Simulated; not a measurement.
# Ru4As8, r2SCAN: a self-consistent calculation at fixed positions

Program: an electronic-structure code (development build), plane waves with its own PAW datasets. The cell is strained, with displaced atoms. It was generated, and needn't be a real material.

## Input

Lengths are in Å, energies in eV and positions fractional. Keys for the starting density, mixing and convergence are left out.

```yaml
crystal:
  lattice:
    - [5.42238, -0.026746, 0.037138]
    - [-0.010158, 6.105611, 2.965158]
    - [0.040621, 0.006431, 5.916919]
  atoms:
    - { symbol: Ru, position: [0.975166, 0.98865, 0.024548] }
    - { symbol: Ru, position: [0.009346, 0.037896, 0.435955] }
    - { symbol: Ru, position: [0.519591, 0.497019, 0.024903] }
    - { symbol: Ru, position: [0.434611, 0.494708, 0.50407] }
    - { symbol: As, position: [0.166773, 0.36595, 0.34937] }
    - { symbol: As, position: [0.141111, 0.360808, 0.816718] }
    - { symbol: As, position: [0.787526, 0.647013, 0.209331] }
    - { symbol: As, position: [0.816528, 0.625298, 0.649087] }
    - { symbol: As, position: [0.666905, 0.165481, 0.149198] }
    - { symbol: As, position: [0.671855, 0.153149, 0.664148] }
    - { symbol: As, position: [0.309695, 0.839182, 0.329608] }
    - { symbol: As, position: [0.321527, 0.858506, 0.828288] }
kpoints:
  mp_grid: { grid: [4, 3, 4], shift: [0.5, 0.0, 0.0] }
magnetization:
  spin_polarized: false
scf:
  occupations: { method: fermi_dirac }
  lower_state_search: "off"
hamiltonian:
  pseudopotentials: { kind: paw }
  xc: r2scan
basis:
  ecutwfc: 500
```

## Result

- Free energy: -62479.8501 eV per cell, -5206.6542 eV per atom (its zero depends on the PAW datasets)
- Energy extrapolated to zero smearing: -62479.7968 eV per cell
- Valence electrons: 184
- k-points at the start of the run: 24
- Spin: not polarised

Electrons near each atom are the smooth valence density's integral over a sphere (radii in Å: Ru 1.40, As 1.40). The spheres may overlap, only waves up to 11 Å⁻¹ are summed, and the values aren't ionic charges.

| Atom | Electrons |
|---|---|
| Ru 1 | 15.66 |
| Ru 2 | 15.59 |
| Ru 3 | 15.64 |
| Ru 4 | 16.11 |
| As 5 | 14.88 |
| As 6 | 14.43 |
| As 7 | 14.57 |
| As 8 | 14.26 |
| As 9 | 14.60 |
| As 10 | 14.19 |
| As 11 | 14.57 |
| As 12 | 14.11 |

Long-wave Fourier components of the smooth valence density, as its integral over the cell times exp(-iG·r), in electrons:

| h k l | d, Å | Re | Im |
|---|---|---|---|
| 0 1 0 | 6.102 | -5.41 | -3.93 |
| 1 0 0 | 5.422 | 1.04 | -0.35 |
| 0 1 1 | 5.329 | 10.7 | -2.41 |
| 0 0 1 | 5.319 | -4.97 | -9.26 |
| 1 -1 0 | 4.073 | 18.0 | 5.17 |
| 1 1 0 | 4.033 | 23.9 | -2.64 |
| 1 0 1 | 3.829 | -1.65 | 5.86 |
| 1 1 1 | 3.816 | 6.88 | -9.66 |
| 1 -1 -1 | 3.785 | 0.30 | 7.39 |
| 1 0 -1 | 3.766 | -5.27 | 10.7 |
| 0 2 1 | 3.356 | -2.86 | 5.92 |
| 0 1 -1 | 3.349 | 2.89 | 3.61 |
| 0 2 0 | 3.051 | 17.4 | -1.28 |
| 0 1 2 | 2.958 | -3.77 | 0.35 |

This state isn't known to be the ground state.
